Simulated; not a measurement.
# I2O4Sr2Bi2, PBE: a self-consistent calculation at fixed positions

Program: an electronic-structure code (development build), plane waves with its own PAW datasets. The cell matches entry 1533335 of the Crystallography Open Database, at 0.981 times its volume per atom.

## Input

Lengths are in Å, energies in eV and positions fractional. Keys for the starting density, mixing and convergence are left out.

```yaml
crystal:
  lattice:
    - [5.834099, 0.0, 0.0]
    - [2.91705, -6.723178, 0.0]
    - [0.0, 0.0, -5.698984]
  atoms:
    - { symbol: I, position: [0.7445, 0.511, 0.75] }
    - { symbol: I, position: [0.2555, 0.489, 0.25] }
    - { symbol: O, position: [0.247, 0.0, 0.0] }
    - { symbol: O, position: [0.753, 0.0, 0.5] }
    - { symbol: O, position: [0.753, 0.0, 0.0] }
    - { symbol: O, position: [0.247, 0.0, 0.5] }
    - { symbol: Sr, position: [0.405, 0.19, 0.75] }
    - { symbol: Sr, position: [0.595, 0.81, 0.25] }
    - { symbol: Bi, position: [0.0739, 0.8522, 0.75] }
    - { symbol: Bi, position: [0.9261, 0.1478, 0.25] }
kpoints:
  mp_grid: { grid: [4, 3, 3], shift: [0.0, 0.0, 0.0] }
magnetization:
  spin_polarized: false
scf:
  occupations: { method: fermi_dirac, width: 0.1186 }
  lower_state_search: "off"
hamiltonian:
  pseudopotentials: { kind: paw }
  xc: pbe
basis:
  ecutwfc: 420
```

## Result

- Free energy: -49185.2237 eV per cell, -4918.5224 eV per atom (its zero depends on the PAW datasets)
- Energy extrapolated to zero smearing: -49185.2237 eV per cell
- Valence electrons: 108
- k-points at the start of the run: 14
- Spin: not polarised

Electrons near each atom are the smooth valence density's integral over a sphere (radii in Å: I 1.40, O 0.95, Sr 1.40, Bi 1.40). The spheres may overlap, only waves up to 11 Å⁻¹ are summed, and the values aren't ionic charges.

| Atom | Electrons |
|---|---|
| I 1 | 15.15 |
| I 2 | 15.15 |
| O 3 | 5.66 |
| O 4 | 5.66 |
| O 5 | 5.66 |
| O 6 | 5.66 |
| Sr 7 | 8.15 |
| Sr 8 | 8.15 |
| Bi 9 | 12.73 |
| Bi 10 | 12.73 |

Long-wave Fourier components of the smooth valence density, as its integral over the cell times exp(-iG·r), in electrons:

| h k l | d, Å | Re | Im |
|---|---|---|---|
| 0 1 0 | 6.723 | 14.2 | 0.00 |
| 1 0 0 | 5.352 | 8.07 | 0.00 |
| 1 1 0 | 5.352 | 8.07 | 0.00 |
| 0 1 1 | 4.347 | -6.52 | 0.00 |
| 0 1 -1 | 4.347 | 6.52 | 0.00 |
| 1 0 1 | 3.901 | -8.94 | 0.00 |
| 1 0 -1 | 3.901 | 8.94 | 0.00 |
| 1 1 1 | 3.901 | 8.94 | 0.00 |
| 1 1 -1 | 3.901 | -8.94 | 0.00 |
| 1 2 0 | 3.554 | 8.23 | 0.00 |
| 1 -1 0 | 3.554 | 8.23 | 0.00 |
| 0 2 0 | 3.362 | 28.6 | 0.00 |
| 1 2 1 | 3.016 | -45.1 | 0.00 |
| 1 2 -1 | 3.016 | 45.1 | 0.00 |

This state isn't known to be the ground state.
